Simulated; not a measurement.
# P, r2SCAN: a self-consistent calculation at fixed positions

Program: an electronic-structure code (development build), plane waves with its own PAW datasets. The system is an isolated atom, molecule or cluster in a periodic box.

## Input

Lengths are in Å, energies in eV and positions fractional. Keys for the starting density, mixing and convergence are left out.

```yaml
crystal:
  lattice:
    - [10.233389, 0.0, 0.0]
    - [0.0, 9.408615, 0.0]
    - [0.0, 0.0, 10.99242]
  atoms:
    - { symbol: P, position: [0.84327, 0.783142, 0.060257] }
kpoints:
  mp_grid: { grid: [1, 1, 1], shift: [0.0, 0.0, 0.0] }
magnetization:
  spin_polarized: false
scf:
  occupations: { method: fermi_dirac, width: 0.142 }
  lower_state_search: "off"
hamiltonian:
  pseudopotentials: { kind: paw }
  xc: r2scan
basis:
  ecutwfc: 500
```

## Result

- Free energy: -753.8954 eV per cell, -753.8954 eV per atom (its zero depends on the PAW datasets)
- Energy extrapolated to zero smearing: -753.6001 eV per cell
- Valence electrons: 5
- k-points at the start of the run: 1
- Spin: not polarised

Electrons near each atom are the smooth valence density's integral over a sphere (radii in Å: P 1.39). The spheres may overlap, only waves up to 11 Å⁻¹ are summed, and the values aren't ionic charges.

| Atom | Electrons |
|---|---|
| P 1 | 3.68 |

Long-wave Fourier components of the smooth valence density, as its integral over the cell times exp(-iG·r), in electrons:

| h k l | d, Å | Re | Im |
|---|---|---|---|
| 0 0 1 | 10.992 | 4.26 | -1.69 |
| 1 0 0 | 10.233 | 2.50 | 3.77 |
| 0 1 0 | 9.409 | 0.92 | 4.35 |
| 1 0 1 | 7.490 | 3.41 | 2.37 |
| 1 0 -1 | 7.490 | 0.85 | 4.06 |
| 0 1 1 | 7.148 | 2.26 | 3.40 |
| 0 1 -1 | 7.148 | -0.69 | 4.02 |
| 1 1 0 | 6.926 | -2.82 | 2.87 |
| 1 -1 0 | 6.926 | 3.74 | -1.48 |
| 1 1 1 | 5.860 | -1.43 | 3.41 |
| 1 1 -1 | 5.860 | -3.38 | 1.49 |
| 1 -1 1 | 5.860 | 2.69 | -2.54 |
| 1 -1 -1 | 5.860 | 3.70 | 0.00 |
| 0 0 2 | 5.496 | 2.58 | -2.44 |

This state isn't known to be the ground state.
